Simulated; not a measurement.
# Bi2O9SrTa2, r2SCAN: a self-consistent calculation at fixed positions

Program: an electronic-structure code (development build), plane waves with its own PAW datasets. The cell is strained, with displaced atoms. It was generated, and needn't be a real material.

## Input

Lengths are in Å, energies in eV and positions fractional. Keys for the starting density, mixing and convergence are left out.

```yaml
crystal:
  lattice:
    - [-1.92979693, 1.97299599, 12.40605478]
    - [1.95827361, -1.93954789, 12.40527828]
    - [1.92062151, 1.93037246, -12.40083042]
  atoms:
    - { symbol: Bi, position: [0.20120495, 0.19545295, 0.99450497] }
    - { symbol: Bi, position: [0.79458414, 0.78142467, 0.98045902] }
    - { symbol: O, position: [0.48927372, 0.52185181, 0.01454628] }
    - { symbol: O, position: [0.33658365, 0.34243165, 0.97720335] }
    - { symbol: O, position: [0.6563411, 0.65375814, 0.00355601] }
    - { symbol: Sr, position: [0.00916263, 0.9977504, 0.01275467] }
    - { symbol: O, position: [0.7339438, 0.25092957, 0.48425577] }
    - { symbol: O, position: [0.25073652, 0.75930086, 0.51089396] }
    - { symbol: O, position: [0.58717836, 0.06715152, 0.49709584] }
    - { symbol: O, position: [0.08726936, 0.5771391, 0.51531075] }
    - { symbol: O, position: [0.43467389, 0.93650773, 0.52514457] }
    - { symbol: O, position: [0.92891274, 0.41272661, 0.48485886] }
    - { symbol: Ta, position: [0.42525866, 0.41915223, 0.01400993] }
    - { symbol: Ta, position: [0.59541681, 0.58759392, 0.00829114] }
kpoints:
  mp_grid: { grid: [5, 5, 7], shift: [0.5, 0.5, 0.5] }
magnetization:
  spin_polarized: false
scf:
  occupations: { method: fermi_dirac }
  lower_state_search: "off"
hamiltonian:
  pseudopotentials: { kind: paw }
  xc: r2scan
basis:
  ecutwfc: 500
```

## Result

- Free energy: -53391.8990 eV per cell, -3813.7071 eV per atom (its zero depends on the PAW datasets)
- Energy extrapolated to zero smearing: -53391.8890 eV per cell
- Valence electrons: 120
- k-points at the start of the run: 88
- Spin: not polarised

Electrons near each atom are the smooth valence density's integral over a sphere (radii in Å: Bi 1.40, O 0.95, Sr 1.40, Ta 1.40). The spheres may overlap, only waves up to 11 Å⁻¹ are summed, and the values aren't ionic charges.

| Atom | Electrons |
|---|---|
| Bi 1 | 12.56 |
| Bi 2 | 12.57 |
| O 3 | 5.78 |
| O 4 | 6.05 |
| O 5 | 5.99 |
| Sr 6 | 8.08 |
| O 7 | 5.73 |
| O 8 | 5.73 |
| O 9 | 5.87 |
| O 10 | 5.84 |
| O 11 | 5.89 |
| O 12 | 5.87 |
| Ta 13 | 13.09 |
| Ta 14 | 12.79 |

Long-wave Fourier components of the smooth valence density, as the integral over the cell of the density times exp(-iG·r), in electrons:

| h k l | d, Å | Re | Im |
|---|---|---|---|
| 1 1 -1 | 12.406 | 1.90 | 0.02 |
| 2 2 -2 | 6.203 | 5.45 | 2.05 |
| 3 3 -3 | 4.135 | -22.1 | 2.13 |
| 1 0 0 | 3.857 | -13.7 | 0.29 |
| 0 1 -1 | 3.854 | -12.6 | 0.13 |
| 0 1 0 | 3.834 | -13.0 | 0.97 |
| 1 0 -1 | 3.831 | -13.9 | -0.47 |
| 2 1 -1 | 3.534 | -2.41 | -0.97 |
| 1 2 -2 | 3.526 | -2.96 | 0.15 |
| 1 2 -1 | 3.515 | -2.85 | -0.44 |
| 2 1 -2 | 3.509 | -5.52 | -0.22 |
| 4 4 -4 | 3.101 | -10.9 | 1.74 |
| 3 2 -2 | 3.072 | 27.3 | -1.22 |
| 2 3 -3 | 3.064 | 30.0 | 1.39 |

This state isn't known to be the ground state.
